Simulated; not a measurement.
# ZnO4C4H4, PBE: a self-consistent calculation at fixed positions

Program: an electronic-structure code (development build), plane waves with its own PAW datasets. The cell is strained, with displaced atoms. It was generated, and needn't be a real material.

## Input

Lengths are in Å, energies in eV and positions fractional. Keys for the starting density, mixing and convergence are left out.

```yaml
crystal:
  lattice:
    - [3.878833, 2.994103, 0.100924]
    - [3.805085, -2.900629, -0.053958]
    - [1.974313, -0.129001, -5.936453]
  atoms:
    - { symbol: Zn, position: [0.998047, 0.006933, 0.003554] }
    - { symbol: O, position: [0.805567, 0.193723, 0.75274] }
    - { symbol: O, position: [0.796265, 0.189901, 0.231695] }
    - { symbol: C, position: [0.397062, 0.406107, 0.596081] }
    - { symbol: C, position: [0.588803, 0.609887, 0.414058] }
    - { symbol: H, position: [0.21793, 0.532149, 0.669938] }
    - { symbol: H, position: [0.45481, 0.771185, 0.33751] }
    - { symbol: H, position: [0.289679, 0.297593, 0.503769] }
    - { symbol: H, position: [0.699465, 0.693567, 0.497406] }
    - { symbol: C, position: [0.551286, 0.197101, 0.76345] }
    - { symbol: C, position: [0.813262, 0.436803, 0.254608] }
    - { symbol: O, position: [0.414562, 0.009964, 0.899484] }
    - { symbol: O, position: [0.995277, 0.582429, 0.09547] }
kpoints:
  mp_grid: { grid: [4, 4, 3], shift: [0.0, 0.5, 0.5] }
magnetization:
  spin_polarized: false
scf:
  occupations: { method: fermi_dirac }
  lower_state_search: "off"
hamiltonian:
  pseudopotentials: { kind: paw }
  xc: pbe
basis:
  ecutwfc: 420
```

## Result

- Free energy: -6654.7051 eV per cell, -511.9004 eV per atom (its zero depends on the PAW datasets)
- Energy extrapolated to zero smearing: -6654.7051 eV per cell
- Valence electrons: 56
- k-points at the start of the run: 24
- Spin: not polarised

Electrons near each atom are the smooth valence density's integral over a sphere (radii in Å: Zn 1.40, O 0.95, C 1.06, H 0.66). The spheres may overlap, only waves up to 11 Å⁻¹ are summed, and the values aren't ionic charges.

| Atom | Electrons |
|---|---|
| Zn 1 | 12.02 |
| O 2 | 6.05 |
| O 3 | 6.01 |
| C 4 | 4.77 |
| C 5 | 4.77 |
| H 6 | 0.96 |
| H 7 | 1.05 |
| H 8 | 0.80 |
| H 9 | 0.94 |
| C 10 | 5.83 |
| C 11 | 5.24 |
| O 12 | 5.96 |
| O 13 | 5.85 |

Long-wave Fourier components of the smooth valence density, as its integral over the cell times exp(-iG·r), in electrons:

| h k l | d, Å | Re | Im |
|---|---|---|---|
| 0 0 1 | 5.942 | 12.3 | 0.16 |
| 1 0 0 | 4.675 | 6.02 | 10.1 |
| 0 1 0 | 4.497 | 6.34 | -10.7 |
| 0 1 1 | 4.066 | 21.0 | 7.55 |
| 1 0 1 | 3.993 | 20.7 | -8.89 |
| 1 1 1 | 3.659 | -3.82 | 0.00 |
| 1 1 0 | 3.651 | 10.9 | 0.16 |
| 1 0 -1 | 3.421 | 8.77 | 6.84 |
| 0 1 -1 | 3.243 | 8.64 | -6.68 |
| 0 0 2 | 2.971 | 1.13 | -0.79 |
| 1 -1 0 | 2.944 | -3.09 | -0.06 |
| 0 1 2 | 2.793 | 3.35 | 18.2 |
| 1 1 2 | 2.763 | 5.21 | -2.15 |
| 1 1 -1 | 2.752 | 6.51 | 0.50 |

This state isn't known to be the ground state.
